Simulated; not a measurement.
# CrF6Mg, r2SCAN +U: a self-consistent calculation at fixed positions

Program: an electronic-structure code (development build), plane waves with its own PAW datasets. The cell is strained, with displaced atoms. It was generated, and needn't be a real material.

## Input

Lengths are in Å, energies in eV and positions fractional. Keys for the starting density, mixing and convergence are left out.

```yaml
crystal:
  lattice:
    - [5.068931, 0.113912, -0.072352]
    - [-2.435814, 4.226414, 0.071453]
    - [-0.128029, -2.820523, 4.199306]
  atoms:
    - { symbol: Cr, position: [0.00175, 0.000595, 0.999911] }
    - { symbol: F, position: [0.236198, 0.894916, 0.760309] }
    - { symbol: F, position: [0.856092, 0.105918, 0.764035] }
    - { symbol: F, position: [0.651485, 0.515734, 0.757594] }
    - { symbol: F, position: [0.751351, 0.10583, 0.238352] }
    - { symbol: F, position: [0.140242, 0.88737, 0.246967] }
    - { symbol: F, position: [0.336436, 0.48155, 0.236346] }
    - { symbol: Mg, position: [0.503721, 0.001286, 0.500879] }
kpoints:
  mp_grid: { grid: [4, 5, 4], shift: [0.5, 0.5, 0.0] }
magnetization:
  spin_polarized: true
scf:
  occupations: { method: fermi_dirac, width: 0.0797 }
hamiltonian:
  pseudopotentials: { kind: paw }
  xc: r2scan
  hubbard:
    projectors: all-electron-ortho-atomic
    sites: [{ species: Cr, l: d, u_eff: 6.66 }]
basis:
  ecutwfc: 500
```

## Result

- Free energy: -10170.4004 eV per cell, -1271.3001 eV per atom (its zero depends on the PAW datasets)
- Energy extrapolated to zero smearing: -10170.4004 eV per cell
- Valence electrons: 66
- k-points at the start of the run: 40
- Spin: collinear
- Total spin moment of the cell: about 2.0 μB

Electrons near each atom are the smooth valence density's integral over a sphere (radii in Å: Cr 1.40, F 0.96, Mg 1.40). The spheres may overlap, only waves up to 11 Å⁻¹ are summed, and the values aren't ionic charges. The spin moments are the program's own, from other spheres that don't overlap.

| Atom | Electrons | Spin moment, μB |
|---|---|---|
| Cr 1 | 15.26 | 1.67 |
| F 2 | 6.80 | -0.01 |
| F 3 | 6.84 | -0.02 |
| F 4 | 6.80 | -0.02 |
| F 5 | 6.79 | -0.01 |
| F 6 | 6.82 | -0.02 |
| F 7 | 6.81 | -0.02 |
| Mg 8 | 10.46 | 0.00 |

Eigenvalues of the Hubbard occupation matrices (spin up; spin down):

- Cr 1 3d: 0.24 0.33 0.34 0.97 0.97; 0.10 0.11 0.14 0.26 0.28

Long-wave Fourier components of the smooth valence density, as its integral over the cell times exp(-iG·r), in electrons:

| h k l | d, Å | Re | Im |
|---|---|---|---|
| 0 0 1 | 4.221 | 5.09 | 0.02 |
| 1 0 0 | 4.175 | 4.23 | -0.07 |
| 1 -1 0 | 4.091 | 3.22 | -0.03 |
| 0 1 -1 | 4.033 | 4.09 | -0.46 |
| 1 0 -1 | 3.669 | 24.9 | -0.04 |
| 0 1 0 | 3.575 | 24.1 | -0.03 |
| 1 -1 1 | 3.488 | 24.2 | 1.20 |
| 1 -1 -1 | 2.586 | 8.90 | -0.29 |
| 1 0 1 | 2.559 | 8.52 | -0.17 |
| 1 1 -1 | 2.536 | 1.54 | -0.59 |
| 2 -1 0 | 2.532 | 1.35 | -0.90 |
| 0 1 -2 | 2.524 | 9.33 | -1.00 |
| 1 -2 1 | 2.438 | 1.47 | 0.23 |
| 1 0 -2 | 2.217 | 0.43 | -0.45 |

This state isn't known to be the ground state.
